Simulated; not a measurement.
# Au3Cd3Ce3, PBE: a self-consistent calculation at fixed positions

Program: an electronic-structure code (development build), plane waves with its own PAW datasets. The cell is strained, with displaced atoms. It was generated, and needn't be a real material.

## Input

Lengths are in Å, energies in eV and positions fractional. Keys for the starting density, mixing and convergence are left out.

```yaml
crystal:
  lattice:
    - [7.414813, 0.039109, -0.010196]
    - [-3.673537, 6.796896, 0.068908]
    - [-0.00534, 0.038587, 3.841665]
  atoms:
    - { symbol: Au, position: [0.983552, 0.995594, 0.990632] }
    - { symbol: Cd, position: [0.772902, 0.010395, 0.510269] }
    - { symbol: Cd, position: [0.228338, 0.232773, 0.52407] }
    - { symbol: Cd, position: [0.985678, 0.76042, 0.439818] }
    - { symbol: Au, position: [0.305162, 0.656639, 0.499862] }
    - { symbol: Au, position: [0.678764, 0.355285, 0.529083] }
    - { symbol: Ce, position: [0.426933, 0.005741, 0.051863] }
    - { symbol: Ce, position: [0.600637, 0.593562, 0.986752] }
    - { symbol: Ce, position: [0.987431, 0.374486, 0.976264] }
kpoints:
  mp_grid: { grid: [3, 3, 5], shift: [0.5, 0.5, 0.5] }
magnetization:
  spin_polarized: false
scf:
  occupations: { method: fermi_dirac }
  lower_state_search: "off"
hamiltonian:
  pseudopotentials: { kind: paw }
  xc: pbe
basis:
  ecutwfc: 420
```

## Result

- Free energy: -83940.6284 eV per cell, -9326.7365 eV per atom (its zero depends on the PAW datasets)
- Energy extrapolated to zero smearing: -83940.3025 eV per cell
- Valence electrons: 153
- k-points at the start of the run: 23
- Spin: not polarised

Electrons near each atom are the smooth valence density's integral over a sphere (radii in Å: Au 1.40, Cd 1.40, Ce 1.40). The spheres may overlap, only waves up to 11 Å⁻¹ are summed, and the values aren't ionic charges.

| Atom | Electrons |
|---|---|
| Au 1 | 18.30 |
| Cd 2 | 19.16 |
| Cd 3 | 18.99 |
| Cd 4 | 19.03 |
| Au 5 | 17.96 |
| Au 6 | 18.06 |
| Ce 7 | 9.36 |
| Ce 8 | 9.41 |
| Ce 9 | 9.47 |

Long-wave Fourier components of the smooth valence density, as its integral over the cell times exp(-iG·r), in electrons:

| h k l | d, Å | Re | Im |
|---|---|---|---|
| 0 1 0 | 6.815 | 13.3 | -1.76 |
| 1 0 0 | 6.542 | 20.2 | 4.88 |
| 1 -1 0 | 6.485 | 15.5 | 1.67 |
| 1 1 0 | 3.892 | 21.2 | 15.4 |
| 1 -2 0 | 3.856 | 17.4 | 18.7 |
| 0 0 1 | 3.841 | -40.0 | 0.42 |
| 2 -1 0 | 3.707 | 25.4 | -7.69 |
| 0 2 0 | 3.408 | -1.92 | -1.75 |
| 0 1 1 | 3.374 | 17.5 | -2.23 |
| 1 -1 -1 | 3.322 | 10.9 | -1.27 |
| 1 0 1 | 3.322 | 0.05 | -1.09 |
| 0 1 -1 | 3.319 | -1.92 | 2.87 |
| 1 0 -1 | 3.303 | 3.15 | 5.14 |
| 1 -1 1 | 3.288 | -0.17 | 3.65 |

This state isn't known to be the ground state.
